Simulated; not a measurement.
# Au3RbSe2, PBE: a self-consistent calculation at fixed positions

Program: an electronic-structure code (development build), plane waves with its own PAW datasets. The cell is strained, with displaced atoms. It was generated, and needn't be a real material.

## Input

Lengths are in Å, energies in eV and positions fractional. Keys for the starting density, mixing and convergence are left out.

```yaml
crystal:
  lattice:
    - [6.015255, -0.041668, -0.027132]
    - [-3.043713, 5.271652, -0.079633]
    - [-0.02319, -0.091982, 5.232226]
  atoms:
    - { symbol: Au, position: [0.480338, 0.000949, 0.991371] }
    - { symbol: Au, position: [0.007607, 0.497775, 0.000199] }
    - { symbol: Au, position: [0.469018, 0.490298, 0.004367] }
    - { symbol: Rb, position: [0.000163, 0.015539, 0.498185] }
    - { symbol: Se, position: [0.664888, 0.326784, 0.316506] }
    - { symbol: Se, position: [0.352102, 0.692341, 0.693211] }
kpoints:
  mp_grid: { grid: [4, 4, 4], shift: [0.0, 0.5, 0.0] }
magnetization:
  spin_polarized: false
scf:
  occupations: { method: gaussian, width: 0.0357 }
  lower_state_search: "off"
hamiltonian:
  pseudopotentials: { kind: paw }
  xc: pbe
basis:
  ecutwfc: 420
```

## Result

- Free energy: -53655.4561 eV per cell, -8942.5760 eV per atom (its zero depends on the PAW datasets)
- Energy extrapolated to zero smearing: -53655.4561 eV per cell
- Valence electrons: 98
- k-points at the start of the run: 32
- Spin: not polarised

Electrons near each atom are the smooth valence density's integral over a sphere (radii in Å: Au 1.40, Rb 1.40, Se 1.40). The spheres may overlap, only waves up to 11 Å⁻¹ are summed, and the values aren't ionic charges.

| Atom | Electrons |
|---|---|
| Au 1 | 18.12 |
| Au 2 | 17.93 |
| Au 3 | 17.94 |
| Rb 4 | 7.46 |
| Se 5 | 15.25 |
| Se 6 | 15.52 |

Long-wave Fourier components of the smooth valence density, as the integral over the cell of the density times exp(-iG·r), in electrons:

| h k l | d, Å | Re | Im |
|---|---|---|---|
| 1 -1 0 | 5.250 | -24.2 | 1.59 |
| 0 1 0 | 5.248 | -20.8 | -1.28 |
| 0 0 1 | 5.230 | 30.9 | 0.65 |
| 1 0 0 | 5.187 | -24.3 | -5.01 |
| 0 1 -1 | 3.772 | 5.54 | -2.43 |
| 1 0 -1 | 3.731 | -32.3 | -4.25 |
| 1 -1 1 | 3.723 | -33.0 | -0.39 |
| 1 -1 -1 | 3.688 | 5.05 | 2.44 |
| 0 1 1 | 3.640 | -35.2 | 1.99 |
| 1 0 1 | 3.637 | 5.36 | -7.38 |
| 1 -2 0 | 3.043 | 14.0 | -1.10 |
| 2 -1 0 | 3.007 | 14.4 | -0.18 |
| 1 1 0 | 3.006 | 13.4 | -0.86 |
| 1 -2 1 | 2.660 | -23.8 | -4.30 |

This state isn't known to be the ground state.
